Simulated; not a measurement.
# Be4Co2Si6, r2SCAN: a self-consistent calculation at fixed positions

Program: an electronic-structure code (development build), plane waves with its own PAW datasets. The cell is a known structure type with other elements put in, then strained and with its atoms displaced. It was generated, and needn't be a real material.

## Input

Lengths are in Å, energies in eV and positions fractional. Keys for the starting density, mixing and convergence are left out.

```yaml
crystal:
  lattice:
    - [6.802634, -0.116322, -0.253752]
    - [-3.502055, 6.235779, 0.290656]
    - [-0.131416, 0.097942, 3.529912]
  atoms:
    - { symbol: Be, position: [0.997442, 0.989263, 0.997085] }
    - { symbol: Be, position: [0.500084, 0.006761, 0.996842] }
    - { symbol: Be, position: [0.494944, 0.500319, 0.998722] }
    - { symbol: Be, position: [0.001079, 0.500413, 0.004149] }
    - { symbol: Co, position: [0.336944, 0.667371, 0.526803] }
    - { symbol: Co, position: [0.666155, 0.336385, 0.501285] }
    - { symbol: Si, position: [0.177351, 0.341845, 0.520039] }
    - { symbol: Si, position: [0.831448, 0.17636, 0.506127] }
    - { symbol: Si, position: [0.657218, 0.815265, 0.519498] }
    - { symbol: Si, position: [0.835379, 0.659217, 0.488759] }
    - { symbol: Si, position: [0.177436, 0.822078, 0.498241] }
    - { symbol: Si, position: [0.32928, 0.169802, 0.496528] }
kpoints:
  mp_grid: { grid: [3, 3, 5], shift: [0.0, 0.0, 0.0] }
magnetization:
  spin_polarized: false
scf:
  occupations: { method: fermi_dirac }
  lower_state_search: "off"
hamiltonian:
  pseudopotentials: { kind: paw }
  xc: r2scan
basis:
  ecutwfc: 500
```

## Result

- Free energy: -14459.0752 eV per cell, -1204.9229 eV per atom (its zero depends on the PAW datasets)
- Energy extrapolated to zero smearing: -14458.9818 eV per cell
- Valence electrons: 66
- k-points at the start of the run: 23
- Spin: not polarised

Electrons near each atom are the smooth valence density's integral over a sphere (radii in Å: Be 1.31, Co 1.39, Si 1.40). The spheres may overlap, only waves up to 11 Å⁻¹ are summed, and the values aren't ionic charges.

| Atom | Electrons |
|---|---|
| Be 1 | 1.62 |
| Be 2 | 1.58 |
| Be 3 | 1.70 |
| Be 4 | 1.63 |
| Co 5 | 17.91 |
| Co 6 | 17.73 |
| Si 7 | 4.53 |
| Si 8 | 4.37 |
| Si 9 | 4.62 |
| Si 10 | 4.53 |
| Si 11 | 4.68 |
| Si 12 | 4.48 |

Long-wave Fourier components of the smooth valence density, as its integral over the cell times exp(-iG·r), in electrons:

| h k l | d, Å | Re | Im |
|---|---|---|---|
| 0 1 0 | 6.168 | -14.0 | 0.39 |
| 1 -1 0 | 6.024 | -12.6 | -0.12 |
| 1 0 0 | 5.871 | -13.6 | -0.20 |
| 1 -2 0 | 3.565 | 24.3 | 0.25 |
| 0 0 1 | 3.519 | -34.1 | 2.75 |
| 1 1 0 | 3.470 | 24.2 | -0.70 |
| 2 -1 0 | 3.393 | 24.1 | -0.44 |
| 1 -1 -1 | 3.166 | 13.6 | 1.16 |
| 0 1 1 | 3.128 | 10.5 | -1.13 |
| 0 2 0 | 3.084 | -14.5 | 0.17 |
| 1 0 -1 | 3.071 | 10.2 | 1.10 |
| 2 -2 0 | 3.012 | -14.4 | 0.13 |
| 0 1 -1 | 2.990 | 13.6 | 1.00 |
| 1 0 1 | 2.969 | 13.6 | -1.35 |

This state isn't known to be the ground state.
